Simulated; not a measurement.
# TeTh, PBEsol: a self-consistent calculation at fixed positions

Program: an electronic-structure code (development build), plane waves with its own PAW datasets. The cell is a known structure type with other elements put in, at an estimated volume. It was generated, and needn't be a real material.

## Input

Lengths are in Å, energies in eV and positions fractional. Keys for the starting density, mixing and convergence are left out.

```yaml
crystal:
  lattice:
    - [0.0, 3.047827, 3.047827]
    - [3.047827, 0.0, 3.047827]
    - [3.047827, 3.047827, 0.0]
  atoms:
    - { symbol: Te, position: [0.5, 0.5, 0.5] }
    - { symbol: Th, position: [0.0, 0.0, 0.0] }
kpoints:
  mp_grid: { grid: [5, 5, 5], shift: [0.0, 0.0, 0.0] }
magnetization:
  spin_polarized: false
scf:
  occupations: { method: fermi_dirac }
  lower_state_search: "off"
hamiltonian:
  pseudopotentials: { kind: paw }
  xc: pbesol
basis:
  ecutwfc: 420
```

## Result

- Free energy: -19959.6316 eV per cell, -9979.8158 eV per atom (its zero depends on the PAW datasets)
- Energy extrapolated to zero smearing: -19959.5989 eV per cell
- Valence electrons: 28
- k-points at the start of the run: 10
- Spin: not polarised

Electrons near each atom are the smooth valence density's integral over a sphere (radii in Å: Te 1.40, Th 1.40). The spheres may overlap, only waves up to 11 Å⁻¹ are summed, and the values aren't ionic charges.

| Atom | Electrons |
|---|---|
| Te 1 | 14.45 |
| Th 2 | 8.66 |

Long-wave Fourier components of the smooth valence density, as the integral over the cell of the density times exp(-iG·r), in electrons:

| h k l | d, Å | Re | Im |
|---|---|---|---|
| 0 0 1 | 3.519 | -5.59 | 0.00 |
| 0 1 0 | 3.519 | -5.59 | 0.00 |
| 1 0 0 | 3.519 | -5.59 | 0.00 |
| 1 1 1 | 3.519 | -5.59 | 0.00 |
| 0 1 1 | 3.048 | 13.4 | 0.00 |
| 1 0 1 | 3.048 | 13.4 | 0.00 |
| 1 1 0 | 3.048 | 13.4 | 0.00 |
| 0 1 -1 | 2.155 | 8.09 | 0.00 |
| 1 0 -1 | 2.155 | 8.09 | 0.00 |
| 1 1 2 | 2.155 | 8.09 | 0.00 |
| 1 -1 0 | 2.155 | 8.09 | 0.00 |
| 1 2 1 | 2.155 | 8.09 | 0.00 |
| 2 1 1 | 2.155 | 8.09 | 0.00 |
| 0 1 2 | 1.838 | -4.64 | 0.00 |

This state isn't known to be the ground state.
